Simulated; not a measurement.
# HfSnPd, a composed functional: a self-consistent calculation at fixed positions

Program: an electronic-structure code (development build), plane waves with its own PAW datasets. The cell is a crystal's, with a point defect. It was generated, and needn't be a real material.

## Input

Lengths are in Å, energies in eV and positions fractional. Keys for the starting density, mixing and convergence are left out.

```yaml
crystal:
  lattice:
    - [-0.003597, 3.193416, 3.182535]
    - [3.210921, 0.025945, 3.152992]
    - [3.156054, 3.109007, 0.080812]
  atoms:
    - { symbol: Hf, position: [0.509876, 0.442366, 0.451069] }
    - { symbol: Sn, position: [0.956893, 0.933758, 0.964252] }
    - { symbol: Pd, position: [0.284338, 0.272428, 0.17642] }
kpoints:
  mp_grid: { grid: [5, 5, 5], shift: [0.0, 0.5, 0.5] }
magnetization:
  spin_polarized: false
scf:
  occupations: { method: gaussian, width: 0.1939 }
  lower_state_search: "off"
hamiltonian:
  pseudopotentials: { kind: paw }
  xc: { exchange: b88, correlation: pbe }
basis:
  ecutwfc: 420
```

## Result

- Free energy: -28792.6211 eV per cell, -9597.5404 eV per atom (its zero depends on the PAW datasets)
- Energy extrapolated to zero smearing: -28792.6194 eV per cell
- Valence electrons: 58
- k-points at the start of the run: 63
- Spin: not polarised

Electrons near each atom are the smooth valence density's integral over a sphere (radii in Å: Hf 1.40, Sn 1.40, Pd 1.40). The spheres may overlap, only waves up to 11 Å⁻¹ are summed, and the values aren't ionic charges.

| Atom | Electrons |
|---|---|
| Hf 1 | 24.01 |
| Sn 2 | 12.58 |
| Pd 3 | 17.80 |

Long-wave Fourier components of the smooth valence density, as the integral over the cell of the density times exp(-iG·r), in electrons:

| h k l | d, Å | Re | Im |
|---|---|---|---|
| 1 0 0 | 3.683 | -13.1 | -9.29 |
| 1 1 1 | 3.677 | -11.5 | 9.74 |
| 0 1 0 | 3.635 | -11.3 | -16.2 |
| 0 0 1 | 3.552 | -3.28 | -15.4 |
| 0 1 1 | 3.184 | 9.43 | 12.5 |
| 1 0 1 | 3.136 | 13.1 | 5.40 |
| 1 1 0 | 3.126 | 12.3 | 14.8 |
| 1 -1 0 | 2.256 | 27.3 | -7.24 |
| 2 1 1 | 2.254 | 22.6 | 11.8 |
| 1 2 1 | 2.250 | 17.8 | 16.9 |
| 1 1 2 | 2.214 | 17.8 | 20.6 |
| 1 0 -1 | 2.212 | 25.1 | -9.93 |
| 0 1 -1 | 2.176 | 25.8 | -2.86 |
| 0 2 1 | 1.927 | -4.76 | 1.04 |

This state isn't known to be the ground state.
